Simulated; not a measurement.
# PrGe2Au2, PBE: a self-consistent calculation at fixed positions

Program: an electronic-structure code (development build), plane waves with its own PAW datasets. The cell is a known structure type with other elements put in, then strained and with its atoms displaced. It was generated, and needn't be a real material.

## Input

Lengths are in Å, energies in eV and positions fractional. Keys for the starting density, mixing and convergence are left out.

```yaml
crystal:
  lattice:
    - [0.002198, 4.214169, -0.053682]
    - [4.269, 0.002198, -0.010364]
    - [2.14787, 2.171746, -5.263968]
  atoms:
    - { symbol: Pr, position: [0.01418, 0.020563, 0.997111] }
    - { symbol: Ge, position: [0.382044, 0.37605, 0.231359] }
    - { symbol: Ge, position: [0.643182, 0.567087, 0.743528] }
    - { symbol: Au, position: [0.742723, 0.254969, 0.492534] }
    - { symbol: Au, position: [0.240838, 0.735881, 0.509921] }
kpoints:
  mp_grid: { grid: [5, 5, 4], shift: [0.0, 0.5, 0.0] }
magnetization:
  spin_polarized: false
scf:
  occupations: { method: fermi_dirac }
  lower_state_search: "off"
hamiltonian:
  pseudopotentials: { kind: paw }
  xc: pbe
basis:
  ecutwfc: 420
```

## Result

- Free energy: -41824.3122 eV per cell, -8364.8624 eV per atom (its zero depends on the PAW datasets)
- Energy extrapolated to zero smearing: -41824.0808 eV per cell
- Valence electrons: 79
- k-points at the start of the run: 51
- Spin: not polarised

Electrons near each atom are the smooth valence density's integral over a sphere (radii in Å: Pr 1.40, Ge 1.40, Au 1.40). The spheres may overlap, only waves up to 11 Å⁻¹ are summed, and the values aren't ionic charges.

| Atom | Electrons |
|---|---|
| Pr 1 | 10.44 |
| Ge 2 | 13.28 |
| Ge 3 | 13.54 |
| Au 4 | 18.18 |
| Au 5 | 18.19 |

Long-wave Fourier components of the smooth valence density, as its integral over the cell times exp(-iG·r), in electrons:

| h k l | d, Å | Re | Im |
|---|---|---|---|
| 0 0 1 | 5.231 | -21.5 | 0.50 |
| 0 1 1 | 3.959 | -4.95 | -4.25 |
| 0 1 0 | 3.946 | -12.1 | -4.32 |
| 1 0 1 | 3.942 | -7.70 | -0.48 |
| 1 0 0 | 3.875 | -7.23 | 0.50 |
| 1 1 1 | 3.000 | 0.94 | 0.59 |
| 1 -1 0 | 2.997 | 0.37 | -5.15 |
| 1 0 2 | 2.720 | 13.9 | 0.57 |
| 0 1 2 | 2.707 | 19.1 | 4.22 |
| 0 1 -1 | 2.694 | 16.7 | 0.33 |
| 1 0 -1 | 2.654 | 15.7 | -2.56 |
| 1 1 2 | 2.626 | 23.6 | 0.17 |
| 1 -1 1 | 2.617 | 29.2 | -0.22 |
| 0 0 2 | 2.615 | 7.15 | -2.98 |

This state isn't known to be the ground state.
